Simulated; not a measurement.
# Se6Pb2Ge2, r2SCAN: a self-consistent calculation at fixed positions

Program: an electronic-structure code (development build), plane waves with its own PAW datasets. The cell is a known structure type with other elements put in, at an estimated volume. It was generated, and needn't be a real material.

## Input

Lengths are in Å, energies in eV and positions fractional. Keys for the starting density, mixing and convergence are left out.

```yaml
crystal:
  lattice:
    - [3.16649, 5.484521, 0.0]
    - [-3.16649, 5.484521, 0.0]
    - [0.0, -3.656343, 6.182108]
  atoms:
    - { symbol: Se, position: [0.5621, 0.9638, 0.7149] }
    - { symbol: Se, position: [0.189, 0.5621, 0.7149] }
    - { symbol: Se, position: [0.9638, 0.189, 0.7149] }
    - { symbol: Se, position: [0.4379, 0.0362, 0.2851] }
    - { symbol: Se, position: [0.811, 0.4379, 0.2851] }
    - { symbol: Se, position: [0.0362, 0.811, 0.2851] }
    - { symbol: Pb, position: [0.36694, 0.36694, 0.10082] }
    - { symbol: Pb, position: [0.63306, 0.63306, 0.89918] }
    - { symbol: Ge, position: [0.15927, 0.15927, 0.47781] }
    - { symbol: Ge, position: [0.84073, 0.84073, 0.52219] }
kpoints:
  mp_grid: { grid: [4, 4, 3], shift: [0.5, 0.5, 0.5] }
magnetization:
  spin_polarized: false
scf:
  occupations: { method: fermi_dirac }
  lower_state_search: "off"
hamiltonian:
  pseudopotentials: { kind: paw }
  xc: r2scan
basis:
  ecutwfc: 500
```

## Result

- Free energy: -65315.3449 eV per cell, -6531.5345 eV per atom (its zero depends on the PAW datasets)
- Energy extrapolated to zero smearing: -65315.3345 eV per cell
- Valence electrons: 152
- k-points at the start of the run: 24
- Spin: not polarised

Electrons near each atom are the smooth valence density's integral over a sphere (radii in Å: Se 1.40, Pb 1.40, Ge 1.40). The spheres may overlap, only waves up to 11 Å⁻¹ are summed, and the values aren't ionic charges.

| Atom | Electrons |
|---|---|
| Se 1 | 15.30 |
| Se 2 | 15.30 |
| Se 3 | 15.30 |
| Se 4 | 15.30 |
| Se 5 | 15.30 |
| Se 6 | 15.30 |
| Pb 7 | 12.05 |
| Pb 8 | 12.05 |
| Ge 9 | 13.53 |
| Ge 10 | 13.53 |

Long-wave Fourier components of the smooth valence density, as its integral over the cell times exp(-iG·r), in electrons:

| h k l | d, Å | Re | Im |
|---|---|---|---|
| 0 0 1 | 6.182 | -24.8 | 0.00 |
| 0 1 0 | 5.259 | 10.0 | 0.00 |
| 1 1 -1 | 5.259 | 10.0 | 0.00 |
| 1 0 0 | 5.259 | 10.0 | 0.00 |
| 1 1 0 | 4.721 | -22.8 | 0.00 |
| 0 1 -1 | 4.721 | -22.8 | 0.00 |
| 1 0 -1 | 4.721 | -22.8 | 0.00 |
| 0 1 1 | 3.541 | -25.2 | 0.00 |
| 1 0 1 | 3.541 | -25.2 | 0.00 |
| 1 1 -2 | 3.541 | -25.2 | 0.00 |
| 1 2 -1 | 3.167 | 4.79 | 0.00 |
| 1 -1 0 | 3.167 | 4.79 | 0.00 |
| 2 1 -1 | 3.167 | 4.79 | 0.00 |
| 0 0 2 | 3.091 | -36.7 | 0.00 |

This state isn't known to be the ground state.
